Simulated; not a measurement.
# F4V2, LDA: a self-consistent calculation at fixed positions

Program: an electronic-structure code (development build), plane waves with its own PAW datasets. The cell is a known structure type with other elements put in, at an estimated volume. It was generated, and needn't be a real material.

## Input

Lengths are in Å, energies in eV and positions fractional. Keys for the starting density, mixing and convergence are left out.

```yaml
crystal:
  lattice:
    - [4.825092, 0.0, 0.0]
    - [0.0, 4.825092, 0.0]
    - [0.0, 0.0, 3.28672]
  atoms:
    - { symbol: F, position: [0.3046, 0.3046, 0.0] }
    - { symbol: F, position: [0.1954, 0.8046, 0.5] }
    - { symbol: F, position: [0.6954, 0.6954, 0.0] }
    - { symbol: F, position: [0.8046, 0.1954, 0.5] }
    - { symbol: V, position: [0.0, 0.0, 0.0], spin: 2, spin_axis: [0.65429, -0.14316, 0.74257] }
    - { symbol: V, position: [0.5, 0.5, 0.5], spin: 2, spin_axis: [0.98863, -0.09306, -0.11811] }
kpoints:
  mp_grid: { grid: [4, 4, 6], shift: [0.5, 0.5, 0.0] }
magnetization:
  noncollinear: true
  spin_orbit: false
scf:
  occupations: { method: fermi_dirac }
hamiltonian:
  pseudopotentials: { kind: paw }
  xc: lda
basis:
  ecutwfc: 420
```

## Result

- Free energy: -8898.3655 eV per cell, -1483.0609 eV per atom (its zero depends on the PAW datasets)
- Energy extrapolated to zero smearing: -8898.3554 eV per cell
- Valence electrons: 54
- k-points at the start of the run: 12
- Spin: spinor wavefunctions
- Total spin moment of the cell: about (5.6, -0.8, 2.1) μB

Electrons near each atom are the smooth valence density's integral over a sphere (radii in Å: F 0.96, V 1.40). The spheres may overlap, only waves up to 11 Å⁻¹ are summed, and the values aren't ionic charges. The spin moments are the program's own, under a smooth weight round each atom that overlaps its neighbours', so an atom can show some of a neighbour's spin and they needn't add up to the total.

| Atom | Electrons | Spin moment (x, y, z), μB |
|---|---|---|
| F 1 | 6.70 | 0.27, -0.04, 0.10 |
| F 2 | 6.70 | 0.27, -0.04, 0.10 |
| F 3 | 6.70 | 0.27, -0.04, 0.10 |
| F 4 | 6.70 | 0.27, -0.04, 0.10 |
| V 5 | 12.20 | 2.25, -0.32, 0.85 |
| V 6 | 12.20 | 2.25, -0.32, 0.85 |

Long-wave Fourier components of the smooth valence density, as its integral over the cell times exp(-iG·r), in electrons:

| h k l | d, Å | Re | Im |
|---|---|---|---|
| 1 1 0 | 3.412 | 20.6 | 0.00 |
| 1 -1 0 | 3.412 | 20.6 | 0.00 |
| 0 1 1 | 2.716 | 8.70 | 0.00 |
| 0 1 -1 | 2.716 | 8.70 | 0.00 |
| 1 0 1 | 2.716 | 8.70 | 0.00 |
| 1 0 -1 | 2.716 | 8.70 | 0.00 |
| 0 2 0 | 2.413 | -0.41 | 0.00 |
| 2 0 0 | 2.413 | -0.41 | 0.00 |
| 1 1 1 | 2.367 | -16.5 | 0.00 |
| 1 1 -1 | 2.367 | -16.5 | 0.00 |
| 1 -1 1 | 2.367 | 16.5 | 0.00 |
| 1 -1 -1 | 2.367 | 16.5 | 0.00 |
| 1 2 0 | 2.158 | 10.2 | 0.00 |
| 1 -2 0 | 2.158 | -10.2 | 0.00 |

This state isn't known to be the ground state.
